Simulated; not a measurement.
# Rh3Nb, PBE: a self-consistent calculation at fixed positions

Program: an electronic-structure code (development build), plane waves with its own PAW datasets. The cell is a known structure type with other elements put in, then strained and with its atoms displaced. It was generated, and needn't be a real material.

## Input

Lengths are in Å, energies in eV and positions fractional. Keys for the starting density, mixing and convergence are left out.

```yaml
crystal:
  lattice:
    - [3.953487, 0.053702, -0.00311]
    - [0.053702, 3.921524, -0.003004]
    - [-0.00311, -0.003004, 3.827848]
  atoms:
    - { symbol: Rh, position: [0.012248, 0.47213, 0.503207] }
    - { symbol: Rh, position: [0.492592, 0.999411, 0.504884] }
    - { symbol: Rh, position: [0.506436, 0.509105, 0.9908] }
    - { symbol: Nb, position: [0.997987, 0.99752, 0.013092] }
kpoints:
  mp_grid: { grid: [5, 5, 5], shift: [0.0, 0.5, 0.5] }
magnetization:
  spin_polarized: false
scf:
  occupations: { method: fermi_dirac }
  lower_state_search: "off"
hamiltonian:
  pseudopotentials: { kind: paw }
  xc: pbe
basis:
  ecutwfc: 420
```

## Result

- Free energy: -23762.9743 eV per cell, -5940.7436 eV per atom (its zero depends on the PAW datasets)
- Energy extrapolated to zero smearing: -23762.9288 eV per cell
- Valence electrons: 64
- k-points at the start of the run: 63
- Spin: not polarised

Electrons near each atom are the smooth valence density's integral over a sphere (radii in Å: Rh 1.40, Nb 1.40). The spheres may overlap, only waves up to 11 Å⁻¹ are summed, and the values aren't ionic charges.

| Atom | Electrons |
|---|---|
| Rh 1 | 16.45 |
| Rh 2 | 16.45 |
| Rh 3 | 16.43 |
| Nb 4 | 11.41 |

Long-wave Fourier components of the smooth valence density, as its integral over the cell times exp(-iG·r), in electrons:

| h k l | d, Å | Re | Im |
|---|---|---|---|
| 1 0 0 | 3.952 | -4.23 | -0.96 |
| 0 1 0 | 3.920 | -4.00 | -1.33 |
| 0 0 1 | 3.828 | -4.24 | 0.67 |
| 1 1 0 | 2.822 | -3.85 | -2.34 |
| 1 0 -1 | 2.752 | -3.81 | 2.88 |
| 1 0 1 | 2.748 | -3.78 | 0.52 |
| 1 -1 0 | 2.746 | -3.50 | 2.20 |
| 0 1 -1 | 2.741 | -3.96 | 3.31 |
| 0 1 1 | 2.737 | -3.94 | 1.38 |
| 1 1 -1 | 2.274 | 28.2 | 0.86 |
| 1 1 1 | 2.269 | 28.3 | 0.21 |
| 1 -1 -1 | 2.231 | 27.5 | -1.18 |
| 1 -1 1 | 2.231 | 27.4 | -1.79 |
| 2 0 0 | 1.976 | 23.0 | -0.83 |

This state isn't known to be the ground state.
